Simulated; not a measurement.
# Cs4F8O2Sb2, PBEsol: a self-consistent calculation at fixed positions

Program: an electronic-structure code (development build), plane waves with its own PAW datasets. The cell is a known structure type with other elements put in, at an estimated volume, with no exact symmetry. It was generated, and needn't be a real material.

## Input

Lengths are in Å, energies in eV and positions fractional. Keys for the starting density, mixing and convergence are left out.

```yaml
crystal:
  lattice:
    - [6.46737306, -0.06444865, -0.04396826]
    - [3.30415315, -7.58335118, -0.02940437]
    - [0.04709414, -0.00726852, -7.02962066]
  atoms:
    - { symbol: Cs, position: [0.557285, 0.879374, 0.786593] }
    - { symbol: Cs, position: [0.419713, 0.141436, 0.241739] }
    - { symbol: F, position: [0.109402, 0.210802, 0.981016] }
    - { symbol: F, position: [0.901814, 0.789045, 0.457658] }
    - { symbol: F, position: [0.31052, 0.799315, 0.061271] }
    - { symbol: F, position: [0.662794, 0.232609, 0.556301] }
    - { symbol: F, position: [0.882596, 0.791394, 0.072822] }
    - { symbol: F, position: [0.142147, 0.252404, 0.586097] }
    - { symbol: F, position: [0.695413, 0.190697, 0.971221] }
    - { symbol: F, position: [0.329676, 0.76052, 0.416557] }
    - { symbol: Cs, position: [0.22817, 0.508805, 0.733949] }
    - { symbol: Cs, position: [0.775853, 0.479502, 0.302153] }
    - { symbol: O, position: [0.756688, 0.44673, 0.757989] }
    - { symbol: O, position: [0.222846, 0.561236, 0.259501] }
    - { symbol: Sb, position: [0.892679, 0.19495, 0.750235] }
    - { symbol: Sb, position: [0.080954, 0.78146, 0.235767] }
kpoints:
  mp_grid: { grid: [3, 3, 3], shift: [0.0, 0.0, 0.5] }
magnetization:
  spin_polarized: false
scf:
  occupations: { method: fermi_dirac }
  lower_state_search: "off"
hamiltonian:
  pseudopotentials: { kind: paw }
  xc: pbesol
basis:
  ecutwfc: 420
```

## Result

- Free energy: -42689.5309 eV per cell, -2668.0957 eV per atom (its zero depends on the PAW datasets)
- Energy extrapolated to zero smearing: -42689.4080 eV per cell
- Valence electrons: 134
- k-points at the start of the run: 14
- Spin: not polarised

Electrons near each atom are the smooth valence density's integral over a sphere (radii in Å: Cs 1.40, F 0.96, O 0.95, Sb 1.40). The spheres may overlap, only waves up to 11 Å⁻¹ are summed, and the values aren't ionic charges.

| Atom | Electrons |
|---|---|
| Cs 1 | 6.69 |
| Cs 2 | 6.71 |
| F 3 | 6.67 |
| F 4 | 6.72 |
| F 5 | 6.71 |
| F 6 | 6.73 |
| F 7 | 6.87 |
| F 8 | 6.69 |
| F 9 | 6.71 |
| F 10 | 6.69 |
| Cs 11 | 6.70 |
| Cs 12 | 6.69 |
| O 13 | 5.60 |
| O 14 | 5.86 |
| Sb 15 | 13.56 |
| Sb 16 | 15.04 |

Long-wave Fourier components of the smooth valence density, as its integral over the cell times exp(-iG·r), in electrons:

| h k l | d, Å | Re | Im |
|---|---|---|---|
| 0 1 0 | 7.550 | 2.01 | -0.74 |
| 0 0 1 | 7.029 | 1.24 | -2.46 |
| 1 1 0 | 5.986 | 16.3 | 5.42 |
| 1 0 0 | 5.903 | 20.3 | -0.45 |
| 0 1 1 | 5.149 | 43.2 | 1.25 |
| 0 1 -1 | 5.140 | -25.9 | 0.07 |
| 1 1 1 | 4.587 | 20.6 | -2.60 |
| 1 0 1 | 4.546 | -18.4 | -1.73 |
| 1 1 -1 | 4.528 | -19.5 | -2.27 |
| 1 0 -1 | 4.495 | 20.8 | 1.58 |
| 1 2 0 | 4.010 | -21.5 | 3.04 |
| 1 -1 0 | 3.935 | -20.2 | 0.30 |
| 0 2 0 | 3.775 | -44.4 | -0.47 |
| 0 0 2 | 3.515 | -9.37 | -3.91 |

This state isn't known to be the ground state.
